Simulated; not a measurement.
# BaYCr2O5, a composed functional: a self-consistent calculation at fixed positions

Program: an electronic-structure code (development build), plane waves with its own PAW datasets. The cell is a known structure type with other elements put in, at an estimated volume. It was generated, and needn't be a real material.

## Input

Lengths are in Å, energies in eV and positions fractional. Keys for the starting density, mixing and convergence are left out.

```yaml
crystal:
  lattice:
    - [3.93672182, 0.0, 0.0]
    - [0.0, 3.93672182, 0.0]
    - [0.0, 0.0, 7.58812791]
  atoms:
    - { symbol: Ba, position: [0.0, 0.0, 0.0] }
    - { symbol: "Y", position: [0.0, 0.0, 0.5] }
    - { symbol: Cr, position: [0.5, 0.5, 0.2593] }
    - { symbol: Cr, position: [0.5, 0.5, 0.7407] }
    - { symbol: O, position: [0.5, 0.5, 0.0] }
    - { symbol: O, position: [0.0, 0.5, 0.3122] }
    - { symbol: O, position: [0.5, 0.0, 0.3122] }
    - { symbol: O, position: [0.0, 0.5, 0.6878] }
    - { symbol: O, position: [0.5, 0.0, 0.6878] }
kpoints:
  mp_grid: { grid: [5, 5, 3], shift: [0.5, 0.5, 0.5] }
magnetization:
  spin_polarized: false
scf:
  occupations: { method: fermi_dirac }
  lower_state_search: "off"
hamiltonian:
  pseudopotentials: { kind: paw }
  xc: { exchange: rpbe, correlation: pbe }
basis:
  ecutwfc: 420
```

## Result

- Free energy: -19432.2640 eV per cell, -2159.1404 eV per atom (its zero depends on the PAW datasets)
- Energy extrapolated to zero smearing: -19432.1057 eV per cell
- Valence electrons: 79
- k-points at the start of the run: 12
- Spin: not polarised

Electrons near each atom are the smooth valence density's integral over a sphere (radii in Å: Ba 1.40, Y 1.40, Cr 1.40, O 0.95). The spheres may overlap, only waves up to 11 Å⁻¹ are summed, and the values aren't ionic charges.

| Atom | Electrons |
|---|---|
| Ba 1 | 7.42 |
| Y 2 | 8.87 |
| Cr 3 | 13.89 |
| Cr 4 | 13.89 |
| O 5 | 5.67 |
| O 6 | 5.70 |
| O 7 | 5.70 |
| O 8 | 5.70 |
| O 9 | 5.70 |

Long-wave Fourier components of the smooth valence density, as its integral over the cell times exp(-iG·r), in electrons:

| h k l | d, Å | Re | Im |
|---|---|---|---|
| 0 0 1 | 7.588 | -5.84 | 0.00 |
| 0 1 0 | 3.937 | -14.8 | 0.00 |
| 1 0 0 | 3.937 | -14.8 | 0.00 |
| 0 0 2 | 3.794 | -18.9 | 0.00 |
| 0 1 1 | 3.494 | -5.45 | 0.00 |
| 0 1 -1 | 3.494 | -5.45 | 0.00 |
| 1 0 1 | 3.494 | -5.45 | 0.00 |
| 1 0 -1 | 3.494 | -5.45 | 0.00 |
| 1 1 0 | 2.784 | 12.6 | 0.00 |
| 1 -1 0 | 2.784 | 12.6 | 0.00 |
| 0 1 2 | 2.732 | 20.7 | 0.00 |
| 0 1 -2 | 2.732 | 20.7 | 0.00 |
| 1 0 2 | 2.732 | 20.7 | 0.00 |
| 1 0 -2 | 2.732 | 20.7 | 0.00 |

This state isn't known to be the ground state.
